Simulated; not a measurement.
# Sc2Co6B4, PBE: a self-consistent calculation at fixed positions

Program: an electronic-structure code (development build), plane waves with its own PAW datasets. The cell is strained, with displaced atoms. It was generated, and needn't be a real material.

## Input

Lengths are in Å, energies in eV and positions fractional. Keys for the starting density, mixing and convergence are left out.

```yaml
crystal:
  lattice:
    - [4.809441, 0.126163, 0.04682]
    - [-2.266951, 4.12049, 2.795381]
    - [2.32397, -4.101284, 2.814885]
  atoms:
    - { symbol: Sc, position: [0.00354, 0.997849, 0.997163] }
    - { symbol: Sc, position: [0.002956, 0.489543, 0.495954] }
    - { symbol: Co, position: [0.499858, 0.246771, 0.249513] }
    - { symbol: Co, position: [0.501056, 0.74763, 0.743002] }
    - { symbol: Co, position: [0.495, 0.502345, 0.005267] }
    - { symbol: Co, position: [0.498658, 0.003872, 0.499785] }
    - { symbol: Co, position: [0.992819, 0.49572, 0.997353] }
    - { symbol: Co, position: [0.995644, 0.002015, 0.506559] }
    - { symbol: B, position: [0.333857, 0.832422, 0.162985] }
    - { symbol: B, position: [0.324789, 0.330987, 0.666611] }
    - { symbol: B, position: [0.67253, 0.675334, 0.337455] }
    - { symbol: B, position: [0.673876, 0.168204, 0.827827] }
kpoints:
  mp_grid: { grid: [4, 4, 4], shift: [0.5, 0.0, 0.0] }
magnetization:
  spin_polarized: false
scf:
  occupations: { method: fermi_dirac }
  lower_state_search: "off"
hamiltonian:
  pseudopotentials: { kind: paw }
  xc: pbe
basis:
  ecutwfc: 420
```

## Result

- Free energy: -35657.7933 eV per cell, -2971.4828 eV per atom (its zero depends on the PAW datasets)
- Energy extrapolated to zero smearing: -35657.6931 eV per cell
- Valence electrons: 136
- k-points at the start of the run: 32
- Spin: not polarised

Electrons near each atom are the smooth valence density's integral over a sphere (radii in Å: Sc 1.40, Co 1.39, B 1.15). The spheres may overlap, only waves up to 11 Å⁻¹ are summed, and the values aren't ionic charges.

| Atom | Electrons |
|---|---|
| Sc 1 | 9.85 |
| Sc 2 | 9.86 |
| Co 3 | 17.85 |
| Co 4 | 17.87 |
| Co 5 | 17.92 |
| Co 6 | 17.99 |
| Co 7 | 17.83 |
| Co 8 | 17.89 |
| B 9 | 3.44 |
| B 10 | 3.50 |
| B 11 | 3.49 |
| B 12 | 3.52 |

Long-wave Fourier components of the smooth valence density, as its integral over the cell times exp(-iG·r), in electrons:

| h k l | d, Å | Re | Im |
|---|---|---|---|
| 0 1 0 | 4.667 | 0.20 | -1.14 |
| 0 0 1 | 4.642 | -0.68 | 0.37 |
| 1 0 0 | 4.260 | -16.7 | 0.26 |
| 0 1 -1 | 4.170 | -17.0 | -0.26 |
| 1 -1 1 | 4.072 | -16.9 | -0.56 |
| 1 0 1 | 3.685 | 0.43 | 1.11 |
| 1 -1 0 | 3.614 | 0.03 | 1.03 |
| 1 1 0 | 2.823 | -0.24 | -0.67 |
| 0 1 1 | 2.805 | -56.1 | 0.71 |
| 1 0 -1 | 2.780 | 0.63 | -1.29 |
| 1 -1 2 | 2.703 | 1.05 | -1.53 |
| 1 -2 1 | 2.684 | -0.53 | 0.82 |
| 0 2 -1 | 2.497 | 0.63 | 0.36 |
| 0 1 -2 | 2.485 | -1.01 | -0.06 |

This state isn't known to be the ground state.
